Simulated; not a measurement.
# Cs2NaVO6, BLYP: a self-consistent calculation at fixed positions

Program: an electronic-structure code (development build), plane waves with its own PAW datasets. The cell is a slab in vacuum. It was generated, and needn't be a real material.

## Input

Lengths are in Å, energies in eV and positions fractional. Keys for the starting density, mixing and convergence are left out.

```yaml
crystal:
  lattice:
    - [6.390762, 0.0, 0.0]
    - [3.096639, -5.500675, 0.0]
    - [0.0, 0.0, 21.3391125]
  atoms:
    - { symbol: Cs, position: [0.254953, 0.24258, 0.41524003] }
    - { symbol: Cs, position: [0.532323, 0.558976, 0.53216211] }
    - { symbol: Na, position: [0.173558, 0.251879, 0.60167041] }
    - { symbol: V, position: [0.884799, 0.883388, 0.48225017] }
    - { symbol: O, position: [0.002138, 0.551886, 0.52904795] }
    - { symbol: O, position: [0.542372, 0.06007, 0.52291017] }
    - { symbol: O, position: [0.713009, 0.184016, 0.42533953] }
    - { symbol: O, position: [0.174545, 0.759547, 0.39832959] }
    - { symbol: O, position: [0.68973, 0.72248, 0.42429232] }
    - { symbol: O, position: [0.999136, 0.049726, 0.53993415] }
kpoints:
  mp_grid: { grid: [3, 3, 1], shift: [0.0, 0.5, 0.0] }
magnetization:
  spin_polarized: false
scf:
  occupations: { method: fermi_dirac }
  lower_state_search: "off"
hamiltonian:
  pseudopotentials: { kind: paw }
  xc: blyp
efield:
  axis: 3
  dipole_correction: true
basis:
  ecutwfc: 420
```

## Result

- Free energy: -19195.9286 eV per cell, -1919.5929 eV per atom (its zero depends on the PAW datasets)
- Energy extrapolated to zero smearing: -19195.6243 eV per cell
- Valence electrons: 76
- k-points at the start of the run: 5
- Spin: not polarised

Electrons near each atom are the smooth valence density's integral over a sphere (radii in Å: Cs 1.40, Na 1.40, V 1.40, O 0.95). The spheres may overlap, only waves up to 11 Å⁻¹ are summed, and the values aren't ionic charges.

| Atom | Electrons |
|---|---|
| Cs 1 | 6.69 |
| Cs 2 | 6.69 |
| Na 3 | 8.22 |
| V 4 | 12.02 |
| O 5 | 5.44 |
| O 6 | 5.40 |
| O 7 | 5.33 |
| O 8 | 5.23 |
| O 9 | 5.26 |
| O 10 | 5.45 |

Long-wave Fourier components of the smooth valence density, as its integral over the cell times exp(-iG·r), in electrons:

| h k l | d, Å | Re | Im |
|---|---|---|---|
| 0 0 1 | 21.339 | -69.2 | -4.58 |
| 0 0 2 | 10.670 | 51.2 | 7.03 |
| 0 0 3 | 7.113 | -28.3 | -6.27 |
| 1 0 0 | 5.569 | 10.6 | 2.41 |
| 0 1 0 | 5.501 | 9.33 | -0.54 |
| 1 1 0 | 5.483 | -6.31 | 9.98 |
| 1 0 1 | 5.388 | -6.43 | -2.49 |
| 1 0 -1 | 5.388 | -12.8 | -6.15 |
| 0 0 4 | 5.335 | 7.90 | 2.64 |
| 0 1 1 | 5.327 | -3.24 | -2.44 |
| 0 1 -1 | 5.327 | -14.8 | 1.24 |
| 1 1 1 | 5.310 | 10.2 | -13.4 |
| 1 1 -1 | 5.310 | 0.30 | -6.81 |
| 1 0 2 | 4.937 | 1.27 | 5.90 |

This state isn't known to be the ground state.
